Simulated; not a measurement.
# Ca2H2I2, a composed functional: a self-consistent calculation at fixed positions

Program: an electronic-structure code (development build), plane waves with its own PAW datasets. The cell matches entry 9009167 of the Crystallography Open Database, at 0.971 times its volume per atom.

## Input

Lengths are in Å, energies in eV and positions fractional. Keys for the starting density, mixing and convergence are left out.

```yaml
crystal:
  lattice:
    - [4.031007, 0.0, 0.0]
    - [0.0, 4.031007, 0.0]
    - [0.0, 0.0, 8.853165]
  atoms:
    - { symbol: Ca, position: [0.0, 0.5, 0.16] }
    - { symbol: Ca, position: [0.5, 0.0, 0.84] }
    - { symbol: H, position: [0.0, 0.0, 0.0] }
    - { symbol: H, position: [0.5, 0.5, 0.0] }
    - { symbol: I, position: [0.0, 0.5, 0.675] }
    - { symbol: I, position: [0.5, 0.0, 0.325] }
kpoints:
  mp_grid: { grid: [5, 5, 2], shift: [0.0, 0.0, 0.0] }
magnetization:
  spin_polarized: false
scf:
  occupations: { method: gaussian, width: 0.0195 }
  lower_state_search: "off"
hamiltonian:
  pseudopotentials: { kind: paw }
  xc: { exchange: { slater: 0.87, rpw86: 0.13 }, correlation: lyp }
basis:
  ecutwfc: 420
```

## Result

- Free energy: -18215.9510 eV per cell, -3035.9918 eV per atom (its zero depends on the PAW datasets)
- Energy extrapolated to zero smearing: -18215.9510 eV per cell
- Valence electrons: 56
- k-points at the start of the run: 12
- Spin: not polarised

Electrons near each atom are the smooth valence density's integral over a sphere (radii in Å: Ca 1.40, H 0.66, I 1.40). The spheres may overlap, only waves up to 11 Å⁻¹ are summed, and the values aren't ionic charges.

| Atom | Electrons |
|---|---|
| Ca 1 | 8.39 |
| Ca 2 | 8.39 |
| H 3 | 0.60 |
| H 4 | 0.60 |
| I 5 | 15.13 |
| I 6 | 15.13 |

Long-wave Fourier components of the smooth valence density, as its integral over the cell times exp(-iG·r), in electrons:

| h k l | d, Å | Re | Im |
|---|---|---|---|
| 0 0 1 | 8.853 | -2.67 | 0.00 |
| 0 0 2 | 4.427 | -19.6 | 0.00 |
| 0 1 1 | 3.669 | 0.00 | -10.2 |
| 0 1 -1 | 3.669 | 0.00 | 10.2 |
| 1 0 1 | 3.669 | 0.00 | 10.2 |
| 1 0 -1 | 3.669 | 0.00 | -10.2 |
| 0 1 2 | 2.980 | 0.00 | 26.3 |
| 0 1 -2 | 2.980 | 0.00 | -26.3 |
| 1 0 2 | 2.980 | 0.00 | -26.3 |
| 1 0 -2 | 2.980 | 0.00 | 26.3 |
| 0 0 3 | 2.951 | 10.1 | 0.00 |
| 1 1 0 | 2.850 | -28.5 | 0.00 |
| 1 -1 0 | 2.850 | -28.5 | 0.00 |
| 1 1 1 | 2.713 | 4.23 | 0.00 |

This state isn't known to be the ground state.
